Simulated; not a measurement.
# Cl11Ti4, r2SCAN: a self-consistent calculation at fixed positions

Program: an electronic-structure code (development build), plane waves with its own PAW datasets. The cell is a crystal's, with a point defect. It was generated, and needn't be a real material.

## Input

Lengths are in Å, energies in eV and positions fractional. Keys for the starting density, mixing and convergence are left out.

```yaml
crystal:
  lattice:
    - [3.055963, 5.285098, 0.004904]
    - [-3.056544, 1.767432, 5.820374]
    - [6.099012, -3.510544, 5.805628]
  atoms:
    - { symbol: Cl, position: [0.315143, 0.836215, 0.393588] }
    - { symbol: Cl, position: [0.827861, 0.327213, 0.894193] }
    - { symbol: Cl, position: [0.33439, 0.473512, 0.763389] }
    - { symbol: Cl, position: [0.798896, 0.973543, 0.260374] }
    - { symbol: Cl, position: [0.356259, 0.174984, 0.082965] }
    - { symbol: Cl, position: [0.853092, 0.665209, 0.59647] }
    - { symbol: Cl, position: [0.212992, 0.65833, 0.099339] }
    - { symbol: Cl, position: [0.209038, 0.000478, 0.750879] }
    - { symbol: Cl, position: [0.666901, 0.522386, 0.255466] }
    - { symbol: Cl, position: [0.137079, 0.355907, 0.433442] }
    - { symbol: Cl, position: [0.631198, 0.815494, 0.919866] }
    - { symbol: Ti, position: [0.00706, 0.685584, 0.328917], spin: 1.0 }
    - { symbol: Ti, position: [0.522179, 0.175221, 0.832188], spin: 1.0 }
    - { symbol: Ti, position: [0.989032, 0.354799, 0.661018], spin: 1.0 }
    - { symbol: Ti, position: [0.501597, 0.789756, 0.178459], spin: 1.0 }
kpoints:
  mp_grid: { grid: [3, 3, 2], shift: [0.5, 0.0, 0.0] }
magnetization:
  spin_polarized: true
scf:
  occupations: { method: fermi_dirac }
hamiltonian:
  pseudopotentials: { kind: paw }
  xc: r2scan
total_charge: -2
basis:
  ecutwfc: 500
```

## Result

- Free energy: -21950.9408 eV per cell, -1463.3961 eV per atom (its zero depends on the PAW datasets)
- Energy extrapolated to zero smearing: -21950.8484 eV per cell
- Valence electrons: 127
- k-points at the start of the run: 10
- Spin: collinear
- Total spin moment of the cell: about 7.0 μB

Electrons near each atom are the smooth valence density's integral over a sphere (radii in Å: Cl 1.28, Ti 1.40). The spheres may overlap, only waves up to 11 Å⁻¹ are summed, and the values aren't ionic charges. The spin moments are the program's own, from other spheres that don't overlap.

| Atom | Electrons | Spin moment, μB |
|---|---|---|
| Cl 1 | 6.41 | 0.02 |
| Cl 2 | 6.41 | 0.00 |
| Cl 3 | 6.34 | 0.01 |
| Cl 4 | 6.37 | 0.02 |
| Cl 5 | 6.28 | 0.01 |
| Cl 6 | 6.35 | 0.02 |
| Cl 7 | 6.43 | 0.02 |
| Cl 8 | 6.28 | -0.01 |
| Cl 9 | 6.44 | 0.01 |
| Cl 10 | 6.38 | 0.01 |
| Cl 11 | 6.31 | 0.01 |
| Ti 12 | 11.14 | 1.25 |
| Ti 13 | 11.02 | 1.18 |
| Ti 14 | 11.13 | 1.26 |
| Ti 15 | 11.53 | 0.92 |

Long-wave Fourier components of the smooth valence density, as its integral over the cell times exp(-iG·r), in electrons:

| h k l | d, Å | Re | Im |
|---|---|---|---|
| 0 0 1 | 9.028 | 4.50 | -3.54 |
| 0 1 0 | 6.737 | -7.80 | 8.68 |
| 1 0 0 | 6.105 | -1.04 | -4.48 |
| 0 1 1 | 5.815 | 44.7 | -6.45 |
| 1 0 1 | 5.062 | -25.9 | 5.41 |
| 0 1 -1 | 5.061 | -21.6 | -2.24 |
| 1 0 -1 | 5.053 | -26.9 | 0.73 |
| 1 1 0 | 4.525 | -18.9 | -4.19 |
| 1 -1 0 | 4.523 | -15.2 | 0.86 |
| 0 0 2 | 4.514 | -25.5 | 6.12 |
| 1 1 1 | 4.214 | 6.82 | -1.50 |
| 1 -1 -1 | 4.207 | -4.75 | 3.51 |
| 0 1 2 | 4.028 | 2.80 | 2.76 |
| 1 -1 1 | 3.898 | 2.51 | 0.05 |

This state isn't known to be the ground state.
